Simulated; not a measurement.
# N4Li4H7, a composed functional: a self-consistent calculation at fixed positions

Program: an electronic-structure code (development build), plane waves with its own PAW datasets. The cell is a crystal's, with a point defect. It was generated, and needn't be a real material.

## Input

Lengths are in Å, energies in eV and positions fractional. Keys for the starting density, mixing and convergence are left out.

```yaml
crystal:
  lattice:
    - [0.060721, 5.01939, -0.046338]
    - [4.91557, 0.060721, -0.033606]
    - [2.522218, 2.587037, -5.130581]
  atoms:
    - { symbol: "N", position: [0.61659, 0.647652, 0.243686] }
    - { symbol: "N", position: [0.346313, 0.871896, 0.78243] }
    - { symbol: "N", position: [0.125537, 0.114549, 0.24001] }
    - { symbol: "N", position: [0.863727, 0.336664, 0.797707] }
    - { symbol: Li, position: [0.519009, 0.007537, 0.990988] }
    - { symbol: Li, position: [0.988699, 0.49556, 0.007444] }
    - { symbol: H, position: [0.513511, 0.490225, 0.248846] }
    - { symbol: H, position: [0.507292, 0.759559, 0.757201] }
    - { symbol: H, position: [0.231061, 0.2902, 0.240197] }
    - { symbol: H, position: [0.717663, 0.488161, 0.763414] }
    - { symbol: H, position: [0.638004, 0.565322, 0.412449] }
    - { symbol: H, position: [0.433591, 0.032155, 0.590623] }
    - { symbol: H, position: [0.965732, 0.030773, 0.406534] }
    - { symbol: Li, position: [0.988581, 0.986677, 0.011089] }
    - { symbol: Li, position: [0.268946, 0.747674, 0.498246] }
kpoints:
  mp_grid: { grid: [4, 4, 4], shift: [0.0, 0.5, 0.0] }
magnetization:
  spin_polarized: false
scf:
  occupations: { method: fermi_dirac }
  lower_state_search: "off"
hamiltonian:
  pseudopotentials: { kind: paw }
  xc: { exchange: r2scan, correlation: pbesol }
basis:
  ecutwfc: 500
```

## Result

- Free energy: -2484.0594 eV per cell, -165.6040 eV per atom (its zero depends on the PAW datasets)
- Energy extrapolated to zero smearing: -2483.9754 eV per cell
- Valence electrons: 39
- k-points at the start of the run: 32
- Spin: not polarised

Electrons near each atom are the smooth valence density's integral over a sphere (radii in Å: N 1.02, Li 1.40, H 0.66). The spheres may overlap, only waves up to 11 Å⁻¹ are summed, and the values aren't ionic charges.

| Atom | Electrons |
|---|---|
| N 1 | 5.43 |
| N 2 | 5.35 |
| N 3 | 5.38 |
| N 4 | 4.85 |
| Li 5 | 3.42 |
| Li 6 | 3.18 |
| H 7 | 1.18 |
| H 8 | 1.10 |
| H 9 | 0.97 |
| H 10 | 0.92 |
| H 11 | 0.97 |
| H 12 | 0.97 |
| H 13 | 1.17 |
| Li 14 | 3.47 |
| Li 15 | 3.05 |

Long-wave Fourier components of the smooth valence density, as its integral over the cell times exp(-iG·r), in electrons:

| h k l | d, Å | Re | Im |
|---|---|---|---|
| 0 0 1 | 5.090 | 5.81 | -0.93 |
| 1 0 1 | 4.533 | 2.66 | 2.06 |
| 1 0 0 | 4.468 | 0.33 | -1.72 |
| 0 1 1 | 4.449 | 1.64 | -1.95 |
| 0 1 0 | 4.403 | 2.97 | 2.24 |
| 1 1 1 | 3.554 | -3.49 | 0.08 |
| 1 -1 0 | 3.469 | -2.19 | 0.60 |
| 1 1 2 | 2.945 | 1.53 | 15.9 |
| 1 1 0 | 2.884 | 1.87 | -15.0 |
| 1 -1 1 | 2.871 | -1.06 | -15.2 |
| 1 -1 -1 | 2.862 | -2.44 | 15.3 |
| 1 0 2 | 2.835 | 1.58 | -0.35 |
| 0 1 2 | 2.809 | 2.19 | 0.83 |
| 1 0 -1 | 2.787 | 2.99 | 2.74 |

This state isn't known to be the ground state.
